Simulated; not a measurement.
# Dy2Cl4, r2SCAN: a self-consistent calculation at fixed positions

Program: an electronic-structure code (development build), plane waves with its own PAW datasets. The cell is a known structure type with other elements put in, at an estimated volume. It was generated, and needn't be a real material.

## Input

Lengths are in Å, energies in eV and positions fractional. Keys for the starting density, mixing and convergence are left out.

```yaml
crystal:
  lattice:
    - [3.35751078, 3.35751078, 0.0]
    - [-3.35751078, 3.35751078, 0.0]
    - [0.0, 0.0, 6.71502156]
  atoms:
    - { symbol: Dy, position: [0.0, 0.0, 0.0], spin: 4.0 }
    - { symbol: Dy, position: [0.5, 0.5, 0.5], spin: -4.0 }
    - { symbol: Cl, position: [0.5, 0.0, 0.25] }
    - { symbol: Cl, position: [0.0, 0.5, 0.75] }
    - { symbol: Cl, position: [0.5, 0.0, 0.75] }
    - { symbol: Cl, position: [0.0, 0.5, 0.25] }
kpoints:
  mp_grid: { grid: [4, 4, 3], shift: [0.0, 0.0, 0.0] }
magnetization:
  spin_polarized: true
scf:
  occupations: { method: fermi_dirac, width: 0.0237 }
hamiltonian:
  pseudopotentials: { kind: paw }
  xc: r2scan
basis:
  ecutwfc: 500
```

## Result

- Free energy: -25585.5031 eV per cell, -4264.2505 eV per atom (its zero depends on the PAW datasets)
- Energy extrapolated to zero smearing: -25585.4963 eV per cell
- Valence electrons: 68
- k-points at the start of the run: 26 (the crystal's symmetry wasn't imposed)
- Spin: collinear
- Total spin moment of the cell: about 0.0 μB

Electrons near each atom are the smooth valence density's integral over a sphere (radii in Å: Dy 1.40, Cl 1.28). The spheres may overlap, only waves up to 11 Å⁻¹ are summed, and the values aren't ionic charges. The spin moments are the program's own, from other spheres that don't overlap.

| Atom | Electrons | Spin moment, μB |
|---|---|---|
| Dy 1 | 17.84 | 4.09 |
| Dy 2 | 17.84 | -4.09 |
| Cl 3 | 6.30 | 0.00 |
| Cl 4 | 6.30 | 0.00 |
| Cl 5 | 6.30 | 0.00 |
| Cl 6 | 6.30 | 0.00 |

Long-wave Fourier components of the smooth valence density, as the integral over the cell of the density times exp(-iG·r), in electrons:

| h k l | d, Å | Re | Im |
|---|---|---|---|
| 0 1 1 | 3.877 | 29.6 | 0.00 |
| 0 1 -1 | 3.877 | 29.6 | 0.00 |
| 1 0 1 | 3.877 | 29.6 | 0.00 |
| 1 0 -1 | 3.877 | 29.6 | 0.00 |
| 0 0 2 | 3.357 | 11.0 | 0.00 |
| 1 1 0 | 3.357 | 11.0 | 0.00 |
| 1 -1 0 | 3.357 | 11.0 | 0.00 |
| 0 2 0 | 2.374 | 30.5 | 0.00 |
| 1 1 2 | 2.374 | 30.5 | 0.00 |
| 1 1 -2 | 2.374 | 30.5 | 0.00 |
| 1 -1 2 | 2.374 | 30.5 | 0.00 |
| 1 -1 -2 | 2.374 | 30.5 | 0.00 |
| 2 0 0 | 2.374 | 30.5 | 0.00 |
| 0 1 3 | 2.025 | 17.9 | 0.00 |

This state isn't known to be the ground state. An open f shell has many self-consistent states, and a run often ends in a higher one.
